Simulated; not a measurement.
# I4Si2As4, r2SCAN: a self-consistent calculation at fixed positions

Program: an electronic-structure code (development build), plane waves with its own PAW datasets. The cell is a known structure type with other elements put in, then strained and with its atoms displaced. It was generated, and needn't be a real material.

## Input

Lengths are in Å, energies in eV and positions fractional. Keys for the starting density, mixing and convergence are left out.

```yaml
crystal:
  lattice:
    - [-0.048146, 0.002843, 6.464788]
    - [7.172379, -3.823265, 3.176628]
    - [7.24323, 3.866522, -3.284807]
  atoms:
    - { symbol: I, position: [0.370246, 0.001748, 0.707289] }
    - { symbol: I, position: [0.636237, 0.008245, 0.291289] }
    - { symbol: I, position: [0.183816, 0.708058, 0.015682] }
    - { symbol: I, position: [0.877898, 0.305325, 0.993362] }
    - { symbol: Si, position: [0.234725, 0.527014, 0.469113] }
    - { symbol: Si, position: [0.753185, 0.51403, 0.500217] }
    - { symbol: As, position: [0.358783, 0.753804, 0.457502] }
    - { symbol: As, position: [0.664303, 0.265947, 0.576086] }
    - { symbol: As, position: [0.155531, 0.435509, 0.739609] }
    - { symbol: As, position: [0.85713, 0.561473, 0.252336] }
kpoints:
  mp_grid: { grid: [4, 3, 3], shift: [0.5, 0.5, 0.0] }
magnetization:
  spin_polarized: false
scf:
  occupations: { method: fermi_dirac, width: 0.0467 }
  lower_state_search: "off"
hamiltonian:
  pseudopotentials: { kind: paw }
  xc: r2scan
basis:
  ecutwfc: 500
```

## Result

- Free energy: -50844.0840 eV per cell, -5084.4084 eV per atom (its zero depends on the PAW datasets)
- Energy extrapolated to zero smearing: -50844.0608 eV per cell
- Valence electrons: 136
- k-points at the start of the run: 18
- Spin: not polarised

Electrons near each atom are the smooth valence density's integral over a sphere (radii in Å: I 1.40, Si 1.40, As 1.40). The spheres may overlap, only waves up to 11 Å⁻¹ are summed, and the values aren't ionic charges.

| Atom | Electrons |
|---|---|
| I 1 | 14.94 |
| I 2 | 14.96 |
| I 3 | 14.96 |
| I 4 | 14.93 |
| Si 5 | 3.46 |
| Si 6 | 3.48 |
| As 7 | 13.80 |
| As 8 | 13.82 |
| As 9 | 13.81 |
| As 10 | 13.83 |

Long-wave Fourier components of the smooth valence density, as its integral over the cell times exp(-iG·r), in electrons:

| h k l | d, Å | Re | Im |
|---|---|---|---|
| 0 1 1 | 7.207 | 12.9 | -0.88 |
| 0 0 1 | 6.803 | -9.98 | 1.17 |
| 0 1 0 | 6.770 | -10.9 | 0.05 |
| 1 0 -1 | 5.931 | 2.64 | -0.56 |
| 1 1 0 | 5.866 | -2.51 | -5.37 |
| 1 0 0 | 4.951 | -2.23 | -2.18 |
| 1 1 -1 | 4.947 | -1.74 | -2.50 |
| 1 0 -2 | 4.108 | 5.37 | -5.06 |
| 1 -1 -1 | 4.096 | -1.20 | 2.19 |
| 0 1 2 | 4.086 | -24.6 | 6.38 |
| 1 1 1 | 4.066 | 5.46 | 0.16 |
| 0 2 1 | 4.064 | -29.4 | -2.10 |
| 1 2 0 | 4.050 | -3.77 | 5.01 |
| 1 -1 -2 | 3.884 | 1.45 | 0.91 |

This state isn't known to be the ground state.
